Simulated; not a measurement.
# F16Li4Au4Te, r2SCAN: a self-consistent calculation at fixed positions

Program: an electronic-structure code (development build), plane waves with its own PAW datasets. The cell is a crystal's, with a point defect. It was generated, and needn't be a real material.

## Input

Lengths are in Å, energies in eV and positions fractional. Keys for the starting density, mixing and convergence are left out.

```yaml
crystal:
  lattice:
    - [3.420476, 2.808925, 5.037371]
    - [5.813938, -2.684743, -0.01028]
    - [2.532121, 5.532396, -5.023739]
  atoms:
    - { symbol: F, position: [0.184925, 0.032666, 0.006241] }
    - { symbol: F, position: [0.677783, 0.537833, 0.505292] }
    - { symbol: F, position: [0.150409, 0.633312, 0.825441] }
    - { symbol: F, position: [0.653354, 0.126405, 0.324999] }
    - { symbol: F, position: [0.320847, 0.464993, 0.493184] }
    - { symbol: F, position: [0.81544, 0.970504, 0.990958] }
    - { symbol: F, position: [0.354173, 0.866636, 0.675542] }
    - { symbol: F, position: [0.849034, 0.372959, 0.170994] }
    - { symbol: Li, position: [0.130573, 0.875345, 0.875474] }
    - { symbol: Li, position: [0.629591, 0.368733, 0.375098] }
    - { symbol: Li, position: [0.373158, 0.621139, 0.620004] }
    - { symbol: Li, position: [0.877449, 0.128064, 0.11857] }
    - { symbol: F, position: [0.451548, 0.335522, 0.991209] }
    - { symbol: F, position: [0.949466, 0.827397, 0.499288] }
    - { symbol: F, position: [0.35628, 0.869411, 0.315538] }
    - { symbol: F, position: [0.848802, 0.365825, 0.81279] }
    - { symbol: F, position: [0.048073, 0.173814, 0.497667] }
    - { symbol: F, position: [0.550534, 0.662306, 0.003186] }
    - { symbol: F, position: [0.146429, 0.639055, 0.189634] }
    - { symbol: F, position: [0.64118, 0.132099, 0.685078] }
    - { symbol: Au, position: [0.999392, 0.501469, 0.500044] }
    - { symbol: Au, position: [0.504258, 0.994836, 0.001724] }
    - { symbol: Au, position: [0.000817, 0.500722, 0.996171] }
    - { symbol: Au, position: [0.502547, 0.998068, 0.50534] }
    - { symbol: Te, position: [0.218292, 0.332957, 0.251325] }
kpoints:
  mp_grid: { grid: [3, 3, 3], shift: [0.0, 0.5, 0.0] }
magnetization:
  spin_polarized: false
scf:
  occupations: { method: fermi_dirac, width: 0.0169 }
  lower_state_search: "off"
hamiltonian:
  pseudopotentials: { kind: paw }
  xc: r2scan
basis:
  ecutwfc: 500
```

## Result

- Free energy: -73414.4020 eV per cell, -2936.5761 eV per atom (its zero depends on the PAW datasets)
- Energy extrapolated to zero smearing: -73414.3910 eV per cell
- Valence electrons: 216
- k-points at the start of the run: 14
- Spin: not polarised

Electrons near each atom are the smooth valence density's integral over a sphere (radii in Å: F 0.96, Li 1.40, Au 1.40, Te 1.40). The spheres may overlap, only waves up to 11 Å⁻¹ are summed, and the values aren't ionic charges.

| Atom | Electrons |
|---|---|
| F 1 | 6.76 |
| F 2 | 6.77 |
| F 3 | 6.78 |
| F 4 | 6.76 |
| F 5 | 6.81 |
| F 6 | 6.76 |
| F 7 | 6.76 |
| F 8 | 6.79 |
| Li 9 | 5.89 |
| Li 10 | 5.75 |
| Li 11 | 5.88 |
| Li 12 | 5.81 |
| F 13 | 6.63 |
| F 14 | 6.66 |
| F 15 | 6.65 |
| F 16 | 6.63 |
| F 17 | 6.65 |
| F 18 | 6.63 |
| F 19 | 6.75 |
| F 20 | 6.64 |
| Au 21 | 17.99 |
| Au 22 | 17.74 |
| Au 23 | 18.00 |
| Au 24 | 17.84 |
| Te 25 | 14.09 |

Long-wave Fourier components of the smooth valence density, as its integral over the cell times exp(-iG·r), in electrons:

| h k l | d, Å | Re | Im |
|---|---|---|---|
| 0 0 1 | 7.888 | -0.22 | -13.1 |
| 1 0 0 | 6.423 | 1.75 | -12.1 |
| 0 1 0 | 6.136 | -6.97 | -10.5 |
| 1 1 0 | 5.251 | -45.1 | 3.90 |
| 1 0 -1 | 5.034 | 12.5 | 3.37 |
| 1 0 1 | 4.930 | -5.07 | -2.80 |
| 0 1 1 | 4.854 | -11.6 | 5.75 |
| 0 1 -1 | 4.832 | 16.3 | -5.99 |
| 1 1 -1 | 4.399 | -1.92 | -11.5 |
| 1 1 1 | 4.344 | 4.04 | 10.3 |
| 0 0 2 | 3.944 | 62.6 | 0.82 |
| 1 -1 0 | 3.913 | -63.4 | 8.26 |
| 1 -1 -1 | 3.527 | -7.24 | 8.29 |
| 1 -1 1 | 3.483 | 6.74 | -8.18 |

This state isn't known to be the ground state.
